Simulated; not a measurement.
# Sc3GeTe, a composed functional: a self-consistent calculation at fixed positions

Program: an electronic-structure code (development build), plane waves with its own PAW datasets. The cell is a known structure type with other elements put in, at an estimated volume. It was generated, and needn't be a real material.

## Input

Lengths are in Å, energies in eV and positions fractional. Keys for the starting density, mixing and convergence are left out.

```yaml
crystal:
  lattice:
    - [4.865753, 0.0, 0.0]
    - [0.0, 4.865753, 0.0]
    - [0.0, 0.0, 4.865753]
  atoms:
    - { symbol: Sc, position: [0.0, 0.5, 0.5] }
    - { symbol: Sc, position: [0.5, 0.0, 0.5] }
    - { symbol: Sc, position: [0.5, 0.5, 0.0] }
    - { symbol: Ge, position: [0.0, 0.0, 0.0] }
    - { symbol: Te, position: [0.5, 0.5, 0.5] }
kpoints:
  mp_grid: { grid: [4, 4, 4], shift: [0.0, 0.0, 0.0] }
magnetization:
  spin_polarized: false
scf:
  occupations: { method: fermi_dirac }
  lower_state_search: "off"
hamiltonian:
  pseudopotentials: { kind: paw }
  xc: { exchange: { rpbe: 0.64, rpw86: 0.36 }, correlation: pbe }
basis:
  ecutwfc: 420
```

## Result

- Free energy: -17749.0469 eV per cell, -3549.8094 eV per atom (its zero depends on the PAW datasets)
- Energy extrapolated to zero smearing: -17748.9710 eV per cell
- Valence electrons: 63
- k-points at the start of the run: 10
- Spin: not polarised

Electrons near each atom are the smooth valence density's integral over a sphere (radii in Å: Sc 1.40, Ge 1.40, Te 1.40). The spheres may overlap, only waves up to 11 Å⁻¹ are summed, and the values aren't ionic charges.

| Atom | Electrons |
|---|---|
| Sc 1 | 9.88 |
| Sc 2 | 9.88 |
| Sc 3 | 9.88 |
| Ge 4 | 12.55 |
| Te 5 | 15.06 |

Long-wave Fourier components of the smooth valence density, as its integral over the cell times exp(-iG·r), in electrons:

| h k l | d, Å | Re | Im |
|---|---|---|---|
| 0 0 1 | 4.866 | -9.48 | 0.00 |
| 0 1 0 | 4.866 | -9.48 | 0.00 |
| 1 0 0 | 4.866 | -9.48 | 0.00 |
| 0 1 1 | 3.441 | 13.9 | 0.00 |
| 0 1 -1 | 3.441 | 13.9 | 0.00 |
| 1 0 1 | 3.441 | 13.9 | 0.00 |
| 1 0 -1 | 3.441 | 13.9 | 0.00 |
| 1 1 0 | 3.441 | 13.9 | 0.00 |
| 1 -1 0 | 3.441 | 13.9 | 0.00 |
| 1 1 1 | 2.809 | 18.3 | 0.00 |
| 1 1 -1 | 2.809 | 18.3 | 0.00 |
| 1 -1 1 | 2.809 | 18.3 | 0.00 |
| 1 -1 -1 | 2.809 | 18.3 | 0.00 |
| 0 0 2 | 2.433 | 31.6 | 0.00 |

This state isn't known to be the ground state.
